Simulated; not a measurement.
# O2PdNa, a composed functional: a self-consistent calculation at fixed positions

Program: an electronic-structure code (development build), plane waves with its own PAW datasets. The cell is a known structure type with other elements put in, at an estimated volume. It was generated, and needn't be a real material.

## Input

Lengths are in Å, energies in eV and positions fractional. Keys for the starting density, mixing and convergence are left out.

```yaml
crystal:
  lattice:
    - [0.0, 2.953112, 0.0]
    - [2.751763, -1.476556, 0.0]
    - [-0.730369, 1.476556, -5.406466]
  atoms:
    - { symbol: O, position: [0.278, 0.761, 0.205] }
    - { symbol: O, position: [0.722, 0.239, 0.795] }
    - { symbol: Pd, position: [0.0, 0.0, 0.0], spin: 1.0 }
    - { symbol: Na, position: [0.5, 0.5, 0.5] }
kpoints:
  mp_grid: { grid: [7, 7, 4], shift: [0, 0, 0] }
magnetization:
  spin_polarized: true
scf:
  occupations: { method: fermi_dirac }
hamiltonian:
  pseudopotentials: { kind: paw }
  xc:
    exchange: pbe
    correlation: pbe
    exx: [{ coeff: 0.382, omega: 1.125 }, { coeff: 0.059 }]
basis:
  ecutwfc: 420
```

## Result

- Free energy: -9594.6435 eV per cell, -2398.6609 eV per atom (its zero depends on the PAW datasets)
- Energy extrapolated to zero smearing: -9594.6433 eV per cell
- Valence electrons: 39
- k-points at the start of the run: 99
- Spin: collinear
- Total spin moment of the cell: about 1.0 μB

Electrons near each atom are the smooth valence density's integral over a sphere (radii in Å: O 0.95, Pd 1.40, Na 1.40). The spheres may overlap, only waves up to 11 Å⁻¹ are summed, and the values aren't ionic charges. The spin moments are the program's own, from other spheres that don't overlap.

| Atom | Electrons | Spin moment, μB |
|---|---|---|
| O 1 | 5.70 | 0.18 |
| O 2 | 5.70 | 0.18 |
| Pd 3 | 17.70 | 0.54 |
| Na 4 | 8.47 | 0.00 |

Long-wave Fourier components of the smooth valence density, as its integral over the cell times exp(-iG·r), in electrons:

| h k l | d, Å | Re | Im |
|---|---|---|---|
| 0 0 1 | 5.407 | 10.5 | 0.00 |
| 0 1 0 | 2.727 | 4.77 | 0.00 |
| 0 0 2 | 2.703 | 9.82 | 0.00 |
| 0 1 -1 | 2.578 | 8.80 | 0.00 |
| 1 0 0 | 2.562 | 2.46 | 0.00 |
| 1 -1 1 | 2.562 | 2.46 | 0.00 |
| 1 0 1 | 2.489 | 8.16 | 0.00 |
| 1 -1 0 | 2.489 | 8.16 | 0.00 |
| 0 1 1 | 2.313 | 21.8 | 0.00 |
| 1 0 -1 | 2.174 | 20.1 | 0.00 |
| 1 -1 2 | 2.174 | 20.1 | 0.00 |
| 0 1 -2 | 2.063 | -1.31 | 0.00 |
| 1 0 2 | 2.046 | -0.07 | 0.00 |
| 1 -1 -1 | 2.046 | -0.07 | 0.00 |

This state isn't known to be the ground state.
